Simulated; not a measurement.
# EuCl2, PBE: a self-consistent calculation at fixed positions

Program: an electronic-structure code (development build), plane waves with its own PAW datasets. The system is an isolated atom, molecule or cluster in a periodic box.

## Input

Lengths are in Å, energies in eV and positions fractional. Keys for the starting density, mixing and convergence are left out.

```yaml
crystal:
  lattice:
    - [13.194554, 0.0, 0.0]
    - [0.0, 13.194554, 0.0]
    - [0.0, 0.0, 13.194554]
  atoms:
    - { symbol: Eu, position: [0.5, 0.5, 0.5], spin: 7 }
    - { symbol: Cl, position: [0.691168149, 0.5, 0.632619179] }
    - { symbol: Cl, position: [0.308831851, 0.5, 0.632619179] }
kpoints:
  mp_grid: { grid: [1, 1, 1], shift: [0.0, 0.0, 0.0] }
magnetization:
  spin_polarized: true
scf:
  occupations: { method: gaussian, width: 0.0154 }
hamiltonian:
  pseudopotentials: { kind: paw }
  xc: pbe
basis:
  ecutwfc: 420
```

## Result

- Free energy: -10928.4549 eV per cell, -3642.8183 eV per atom (its zero depends on the PAW datasets)
- Energy extrapolated to zero smearing: -10928.4549 eV per cell
- Valence electrons: 31
- k-points at the start of the run: 1
- Spin: collinear
- Total spin moment of the cell: about 7.0 μB

Electrons near each atom are the smooth valence density's integral over a sphere (radii in Å: Eu 1.40, Cl 1.28). The spheres may overlap, only waves up to 11 Å⁻¹ are summed, and the values aren't ionic charges. The spin moments are the program's own, from other spheres that don't overlap.

| Atom | Electrons | Spin moment, μB |
|---|---|---|
| Eu 1 | 14.68 | 6.93 |
| Cl 2 | 6.11 | -0.04 |
| Cl 3 | 6.11 | -0.04 |

Long-wave Fourier components of the smooth valence density, as its integral over the cell times exp(-iG·r), in electrons:

| h k l | d, Å | Re | Im |
|---|---|---|---|
| 0 0 1 | 13.195 | -25.2 | 10.8 |
| 0 1 0 | 13.195 | -29.9 | 0.00 |
| 1 0 0 | 13.195 | -20.7 | 0.00 |
| 0 1 1 | 9.330 | 24.4 | -10.3 |
| 0 1 -1 | 9.330 | 24.4 | 10.3 |
| 1 0 1 | 9.330 | 18.4 | -3.87 |
| 1 0 -1 | 9.330 | 18.4 | 3.87 |
| 1 1 0 | 9.330 | 20.1 | 0.00 |
| 1 -1 0 | 9.330 | 20.1 | 0.00 |
| 1 1 1 | 7.618 | -17.9 | 3.69 |
| 1 1 -1 | 7.618 | -17.9 | -3.69 |
| 1 -1 1 | 7.618 | -17.9 | 3.69 |
| 1 -1 -1 | 7.618 | -17.9 | -3.69 |
| 0 0 2 | 6.597 | 13.1 | -12.9 |

This state isn't known to be the ground state.
